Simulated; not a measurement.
# Ca2O, r2SCAN: a self-consistent calculation at fixed positions

Program: an electronic-structure code (development build), plane waves with its own PAW datasets. The cell is a known structure type with other elements put in, at an estimated volume. It was generated, and needn't be a real material.

## Input

Lengths are in Å, energies in eV and positions fractional. Keys for the starting density, mixing and convergence are left out.

```yaml
crystal:
  lattice:
    - [0.0, 2.966753, 2.966753]
    - [2.966753, 0.0, 2.966753]
    - [2.966753, 2.966753, 0.0]
  atoms:
    - { symbol: Ca, position: [0.25, 0.25, 0.25] }
    - { symbol: Ca, position: [0.75, 0.75, 0.75] }
    - { symbol: O, position: [0.0, 0.0, 0.0] }
kpoints:
  mp_grid: { grid: [5, 5, 5], shift: [0.0, 0.0, 0.0] }
magnetization:
  spin_polarized: false
scf:
  occupations: { method: fermi_dirac }
  lower_state_search: "off"
hamiltonian:
  pseudopotentials: { kind: paw }
  xc: r2scan
basis:
  ecutwfc: 500
```

## Result

- Free energy: -4213.4554 eV per cell, -1404.4851 eV per atom (its zero depends on the PAW datasets)
- Energy extrapolated to zero smearing: -4213.4526 eV per cell
- Valence electrons: 26
- k-points at the start of the run: 10
- Spin: not polarised

Electrons near each atom are the smooth valence density's integral over a sphere (radii in Å: Ca 1.40, O 0.95). The spheres may overlap, only waves up to 11 Å⁻¹ are summed, and the values aren't ionic charges.

| Atom | Electrons |
|---|---|
| Ca 1 | 8.58 |
| Ca 2 | 8.58 |
| O 3 | 5.63 |

Long-wave Fourier components of the smooth valence density, as its integral over the cell times exp(-iG·r), in electrons:

| h k l | d, Å | Re | Im |
|---|---|---|---|
| 1 1 1 | 3.426 | 4.71 | 0.00 |
| 0 0 1 | 3.426 | 4.71 | 0.00 |
| 0 1 0 | 3.426 | 4.71 | 0.00 |
| 1 0 0 | 3.426 | 4.71 | 0.00 |
| 0 1 1 | 2.967 | -6.39 | 0.00 |
| 1 0 1 | 2.967 | -6.39 | 0.00 |
| 1 1 0 | 2.967 | -6.39 | 0.00 |
| 1 1 2 | 2.098 | 11.0 | 0.00 |
| 1 2 1 | 2.098 | 11.0 | 0.00 |
| 1 -1 0 | 2.098 | 11.0 | 0.00 |
| 2 1 1 | 2.098 | 11.0 | 0.00 |
| 0 1 -1 | 2.098 | 11.0 | 0.00 |
| 1 0 -1 | 2.098 | 11.0 | 0.00 |
| 0 1 2 | 1.789 | 2.45 | 0.00 |

This state isn't known to be the ground state.
